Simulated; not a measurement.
# F8Cr2Re2, PBE: a self-consistent calculation at fixed positions

Program: an electronic-structure code (development build), plane waves with its own PAW datasets. The cell is a known structure type with other elements put in, at an estimated volume. It was generated, and needn't be a real material.

## Input

Lengths are in Å, energies in eV and positions fractional. Keys for the starting density, mixing and convergence are left out.

```yaml
crystal:
  lattice:
    - [4.897805, 2.984851, 0.0]
    - [4.897805, -2.984851, 0.0]
    - [0.167824, 0.0, -4.829873]
  atoms:
    - { symbol: F, position: [0.1249, 0.1249, 0.218] }
    - { symbol: F, position: [0.8751, 0.8751, 0.782] }
    - { symbol: Cr, position: [0.253, 0.253, 0.495] }
    - { symbol: Cr, position: [0.747, 0.747, 0.505] }
    - { symbol: F, position: [0.3786, 0.918, 0.7067] }
    - { symbol: F, position: [0.082, 0.6214, 0.2933] }
    - { symbol: F, position: [0.6214, 0.082, 0.2933] }
    - { symbol: F, position: [0.918, 0.3786, 0.7067] }
    - { symbol: F, position: [0.4104, 0.4104, 0.755] }
    - { symbol: F, position: [0.5896, 0.5896, 0.245] }
    - { symbol: Re, position: [0.7737, 0.2263, 0.0] }
    - { symbol: Re, position: [0.2263, 0.7737, 0.0] }
kpoints:
  mp_grid: { grid: [4, 4, 4], shift: [0.5, 0.5, 0.0] }
magnetization:
  spin_polarized: false
scf:
  occupations: { method: fermi_dirac, width: 0.0165 }
  lower_state_search: "off"
hamiltonian:
  pseudopotentials: { kind: paw }
  xc: pbe
total_charge: -1
basis:
  ecutwfc: 420
```

## Result

- Free energy: -34934.6357 eV per cell, -2911.2196 eV per atom (its zero depends on the PAW datasets)
- Energy extrapolated to zero smearing: -34934.6257 eV per cell
- Valence electrons: 115
- k-points at the start of the run: 22
- Spin: not polarised

Electrons near each atom are the smooth valence density's integral over a sphere (radii in Å: F 0.96, Cr 1.40, Re 1.40). The spheres may overlap, only waves up to 11 Å⁻¹ are summed, and the values aren't ionic charges.

| Atom | Electrons |
|---|---|
| F 1 | 6.80 |
| F 2 | 6.80 |
| Cr 3 | 14.04 |
| Cr 4 | 14.04 |
| F 5 | 6.81 |
| F 6 | 6.81 |
| F 7 | 6.81 |
| F 8 | 6.81 |
| F 9 | 6.74 |
| F 10 | 6.74 |
| Re 11 | 13.96 |
| Re 12 | 13.96 |

Long-wave Fourier components of the smooth valence density, as its integral over the cell times exp(-iG·r), in electrons:

| h k l | d, Å | Re | Im |
|---|---|---|---|
| 1 0 0 | 5.097 | 3.22 | 0.00 |
| 0 1 0 | 5.097 | 3.22 | 0.00 |
| 1 1 0 | 4.895 | -1.94 | 0.00 |
| 0 0 1 | 4.830 | -4.05 | 0.00 |
| 1 0 1 | 3.538 | 3.95 | 0.00 |
| 0 1 1 | 3.538 | 3.95 | 0.00 |
| 1 1 1 | 3.499 | 41.3 | 0.00 |
| 0 1 -1 | 3.475 | 4.38 | 0.00 |
| 1 0 -1 | 3.475 | 4.38 | 0.00 |
| 1 1 -1 | 3.380 | 40.9 | 0.00 |
| 1 -1 0 | 2.985 | 3.78 | 0.00 |
| 2 1 0 | 2.863 | -5.22 | 0.00 |
| 1 2 0 | 2.863 | -5.22 | 0.00 |
| 2 0 0 | 2.548 | -20.2 | 0.00 |

This state isn't known to be the ground state.
